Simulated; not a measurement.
# Sm4Tl2, PBE: a self-consistent calculation at fixed positions

Program: an electronic-structure code (development build), plane waves with its own PAW datasets. The cell is disordered. It was generated, and needn't be a real material.

## Input

Lengths are in Å, energies in eV and positions fractional. Keys for the starting density, mixing and convergence are left out.

```yaml
crystal:
  lattice:
    - [6.150653, -0.924076, -2.100386]
    - [-0.83103, 5.568377, -0.110657]
    - [-0.554812, 0.341596, 6.160347]
  atoms:
    - { symbol: Sm, position: [0.861071, 0.89509, 0.126615] }
    - { symbol: Sm, position: [0.380494, 0.748792, 0.303795] }
    - { symbol: Tl, position: [0.106613, 0.311888, 0.921719] }
    - { symbol: Tl, position: [0.089325, 0.656761, 0.595768] }
    - { symbol: Sm, position: [0.625396, 0.322702, 0.222256] }
    - { symbol: Sm, position: [0.367672, 0.230561, 0.616041] }
kpoints:
  mp_grid: { grid: [3, 4, 3], shift: [0.5, 0.5, 0.5] }
magnetization:
  spin_polarized: false
scf:
  occupations: { method: fermi_dirac }
  lower_state_search: "off"
hamiltonian:
  pseudopotentials: { kind: paw }
  xc: pbe
basis:
  ecutwfc: 420
```

## Result

- Free energy: -55847.1495 eV per cell, -9307.8583 eV per atom (its zero depends on the PAW datasets)
- Energy extrapolated to zero smearing: -55845.6440 eV per cell
- Valence electrons: 90
- k-points at the start of the run: 18
- Spin: not polarised

Electrons near each atom are the smooth valence density's integral over a sphere (radii in Å: Sm 1.40, Tl 1.40). The spheres may overlap, only waves up to 11 Å⁻¹ are summed, and the values aren't ionic charges.

| Atom | Electrons |
|---|---|
| Sm 1 | 13.75 |
| Sm 2 | 13.79 |
| Tl 3 | 11.45 |
| Tl 4 | 11.45 |
| Sm 5 | 13.82 |
| Sm 6 | 13.74 |

Long-wave Fourier components of the smooth valence density, as its integral over the cell times exp(-iG·r), in electrons:

| h k l | d, Å | Re | Im |
|---|---|---|---|
| 1 0 0 | 5.756 | -1.68 | -11.7 |
| 0 0 1 | 5.636 | -2.06 | -14.7 |
| 0 1 0 | 5.406 | -3.84 | -4.54 |
| 1 0 -1 | 5.254 | -6.54 | 2.11 |
| 1 -1 0 | 4.629 | 1.28 | -3.67 |
| 1 -1 -1 | 4.174 | 10.6 | 10.1 |
| 0 1 -1 | 4.049 | -7.06 | -1.28 |
| 0 1 1 | 3.769 | 16.9 | -10.4 |
| 1 1 0 | 3.489 | 1.29 | 15.6 |
| 1 1 -1 | 3.461 | 2.69 | 19.8 |
| 1 0 1 | 3.388 | 25.4 | 24.3 |
| 1 -1 1 | 3.180 | 12.8 | 15.1 |
| 2 0 -1 | 3.141 | -8.62 | -8.43 |
| 2 -1 -1 | 3.089 | 12.7 | 35.2 |

This state isn't known to be the ground state.
